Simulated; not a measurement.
# Ir2GaB2, PBE0: a self-consistent calculation at fixed positions

Program: an electronic-structure code (development build), plane waves with its own PAW datasets. The cell is a known structure type with other elements put in, at an estimated volume. It was generated, and needn't be a real material.

## Input

Lengths are in Å, energies in eV and positions fractional. Keys for the starting density, mixing and convergence are left out.

```yaml
crystal:
  lattice:
    - [3.000899, 0.0, 0.0]
    - [1.50045, -5.675741, 0.0]
    - [0.0, 0.0, -2.975395]
  atoms:
    - { symbol: Ir, position: [0.14491, 0.71018, 0.0], spin: 1.0 }
    - { symbol: Ir, position: [0.85509, 0.28982, 0.0], spin: 1.0 }
    - { symbol: Ga, position: [0.5, 0.0, 0.5] }
    - { symbol: B, position: [0.2937, 0.4126, 0.5] }
    - { symbol: B, position: [0.7063, 0.5874, 0.5] }
kpoints:
  mp_grid: { grid: [4, 2, 4], shift: [0, 0, 0] }
magnetization:
  spin_polarized: true
scf:
  occupations: { method: fermi_dirac }
hamiltonian:
  pseudopotentials: { kind: paw }
  xc: pbe0
basis:
  ecutwfc: 420
```

## Result

The hybrid ran on the mesh above. Its free energy and density were then corrected to a 6×3×6 mesh, by adding the change that a PBE run showed between the two meshes.

- Free energy: -27963.0692 eV per cell, -5592.6138 eV per atom (its zero depends on the PAW datasets)
- Valence electrons: 53
- k-points at the start of the run: 18
- Spin: collinear
- Total spin moment of the cell: about 0.1 μB

Electrons near each atom are the smooth valence density's integral over a sphere (radii in Å: Ir 1.40, Ga 1.40, B 1.15). The spheres may overlap, only waves up to 11 Å⁻¹ are summed, and the values aren't ionic charges. The spin moments are the program's own, from other spheres that don't overlap.

| Atom | Electrons | Spin moment, μB |
|---|---|---|
| Ir 1 | 16.63 | 0.04 |
| Ir 2 | 16.63 | 0.04 |
| Ga 3 | 12.47 | 0.00 |
| B 4 | 3.53 | 0.00 |
| B 5 | 3.53 | 0.00 |

Long-wave Fourier components of the smooth valence density, as its integral over the cell times exp(-iG·r), in electrons:

| h k l | d, Å | Re | Im |
|---|---|---|---|
| 0 1 0 | 5.676 | 0.26 | 0.00 |
| 0 0 1 | 2.975 | 8.22 | 0.00 |
| 1 1 0 | 2.901 | 2.28 | 0.00 |
| 1 0 0 | 2.901 | 2.29 | 0.00 |
| 0 2 0 | 2.838 | -6.63 | 0.00 |
| 0 1 1 | 2.635 | -10.8 | 0.00 |
| 0 1 -1 | 2.635 | -10.8 | 0.00 |
| 1 2 0 | 2.351 | -20.3 | 0.00 |
| 1 -1 0 | 2.351 | -20.2 | 0.00 |
| 1 1 1 | 2.077 | 14.9 | 0.00 |
| 1 1 -1 | 2.077 | 14.9 | 0.00 |
| 1 0 1 | 2.077 | 14.9 | 0.00 |
| 1 0 -1 | 2.077 | 14.9 | 0.00 |
| 0 2 1 | 2.054 | -18.1 | 0.00 |

This state isn't known to be the ground state.
